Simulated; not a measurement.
# Ag2LaIn, r2SCAN: a self-consistent calculation at fixed positions

Program: an electronic-structure code (development build), plane waves with its own PAW datasets. The cell is a crystal's, with a point defect. It was generated, and needn't be a real material.

## Input

Lengths are in Å, energies in eV and positions fractional. Keys for the starting density, mixing and convergence are left out.

```yaml
crystal:
  lattice:
    - [0.003056, 3.458676, 3.445756]
    - [3.441899, -0.003517, 3.452328]
    - [3.439104, 3.462455, -0.000722]
  atoms:
    - { symbol: Ag, position: [0.275202, 0.222294, 0.234389] }
    - { symbol: La, position: [0.76272, 0.768439, 0.741455] }
    - { symbol: In, position: [0.987954, 0.983489, 0.026844] }
    - { symbol: Ag, position: [0.449825, 0.558944, 0.537751] }
kpoints:
  mp_grid: { grid: [5, 5, 5], shift: [0.0, 0.5, 0.0] }
magnetization:
  spin_polarized: false
scf:
  occupations: { method: fermi_dirac, width: 0.1495 }
  lower_state_search: "off"
hamiltonian:
  pseudopotentials: { kind: paw }
  xc: r2scan
basis:
  ecutwfc: 500
```

## Result

- Free energy: -27084.6231 eV per cell, -6771.1558 eV per atom (its zero depends on the PAW datasets)
- Energy extrapolated to zero smearing: -27084.5678 eV per cell
- Valence electrons: 62
- k-points at the start of the run: 63
- Spin: not polarised

Electrons near each atom are the smooth valence density's integral over a sphere (radii in Å: Ag 1.40, La 1.40, In 1.40). The spheres may overlap, only waves up to 11 Å⁻¹ are summed, and the values aren't ionic charges.

| Atom | Electrons |
|---|---|
| Ag 1 | 18.18 |
| La 2 | 8.43 |
| In 3 | 11.70 |
| Ag 4 | 18.27 |

Long-wave Fourier components of the smooth valence density, as the integral over the cell of the density times exp(-iG·r), in electrons:

| h k l | d, Å | Re | Im |
|---|---|---|---|
| 0 1 0 | 3.989 | -1.34 | -2.45 |
| 0 0 1 | 3.985 | -4.16 | -6.99 |
| 1 1 1 | 3.983 | -7.51 | 13.4 |
| 1 0 0 | 3.979 | -6.76 | -12.8 |
| 1 0 1 | 3.462 | 3.48 | 1.26 |
| 1 1 0 | 3.449 | 3.48 | 1.50 |
| 0 1 1 | 3.439 | 1.56 | -11.9 |
| 0 1 -1 | 2.446 | 29.5 | 0.62 |
| 2 1 1 | 2.441 | 29.6 | -0.24 |
| 1 1 2 | 2.440 | 28.0 | -4.31 |
| 1 -1 0 | 2.440 | 26.8 | 3.17 |
| 1 2 1 | 2.438 | 26.9 | -3.45 |
| 1 0 -1 | 2.433 | 27.5 | 4.01 |
| 1 -1 1 | 2.087 | -5.25 | -11.7 |

This state isn't known to be the ground state.
